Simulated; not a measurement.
# CeSi2Cr2C, r2SCAN: a self-consistent calculation at fixed positions

Program: an electronic-structure code (development build), plane waves with its own PAW datasets. The cell is strained, with displaced atoms. It was generated, and needn't be a real material.

## Input

Lengths are in Å, energies in eV and positions fractional. Keys for the starting density, mixing and convergence are left out.

```yaml
crystal:
  lattice:
    - [3.92425, -0.081859, 0.036118]
    - [-0.081859, 4.023542, -0.059656]
    - [0.047572, -0.078576, 5.394191]
  atoms:
    - { symbol: Ce, position: [0.962967, 0.991858, 0.955804] }
    - { symbol: Si, position: [0.449458, 0.505716, 0.200917] }
    - { symbol: Si, position: [0.46954, 0.504038, 0.818859] }
    - { symbol: Cr, position: [0.959738, 0.569949, 0.524827] }
    - { symbol: Cr, position: [0.514945, 0.912776, 0.47716] }
    - { symbol: C, position: [0.985657, 0.001549, 0.500233] }
kpoints:
  mp_grid: { grid: [5, 5, 4], shift: [0.0, 0.0, 0.0] }
magnetization:
  spin_polarized: false
scf:
  occupations: { method: fermi_dirac }
  lower_state_search: standard
hamiltonian:
  pseudopotentials: { kind: paw }
  xc: r2scan
basis:
  ecutwfc: 500
```

## Result

- Free energy: -14884.6136 eV per cell, -2480.7689 eV per atom (its zero depends on the PAW datasets)
- Energy extrapolated to zero smearing: -14884.5100 eV per cell
- Valence electrons: 52
- k-points at the start of the run: 51
- Spin: not polarised

Electrons near each atom are the smooth valence density's integral over a sphere (radii in Å: Ce 1.40, Si 1.40, Cr 1.40, C 1.06). The spheres may overlap, only waves up to 11 Å⁻¹ are summed, and the values aren't ionic charges.

| Atom | Electrons |
|---|---|
| Ce 1 | 9.50 |
| Si 2 | 3.93 |
| Si 3 | 3.95 |
| Cr 4 | 14.29 |
| Cr 5 | 14.23 |
| C 6 | 4.11 |

Long-wave Fourier components of the smooth valence density, as its integral over the cell times exp(-iG·r), in electrons:

| h k l | d, Å | Re | Im |
|---|---|---|---|
| 0 0 1 | 5.392 | -17.2 | 2.45 |
| 0 1 0 | 4.020 | 5.18 | 11.0 |
| 1 0 0 | 3.921 | 5.31 | 4.61 |
| 0 1 -1 | 3.268 | 1.87 | -7.98 |
| 1 0 1 | 3.197 | 0.78 | 1.59 |
| 0 1 1 | 3.179 | 1.80 | -10.1 |
| 1 0 -1 | 3.146 | 2.19 | -6.94 |
| 1 -1 0 | 2.866 | -6.04 | 1.25 |
| 1 1 0 | 2.751 | -9.18 | -0.64 |
| 0 0 2 | 2.696 | 20.7 | 1.90 |
| 1 -1 1 | 2.566 | 16.1 | 1.63 |
| 1 -1 -1 | 2.497 | 12.5 | -0.06 |
| 1 1 -1 | 2.458 | 17.1 | 2.16 |
| 1 1 1 | 2.443 | 15.1 | 3.23 |

This state isn't known to be the ground state.
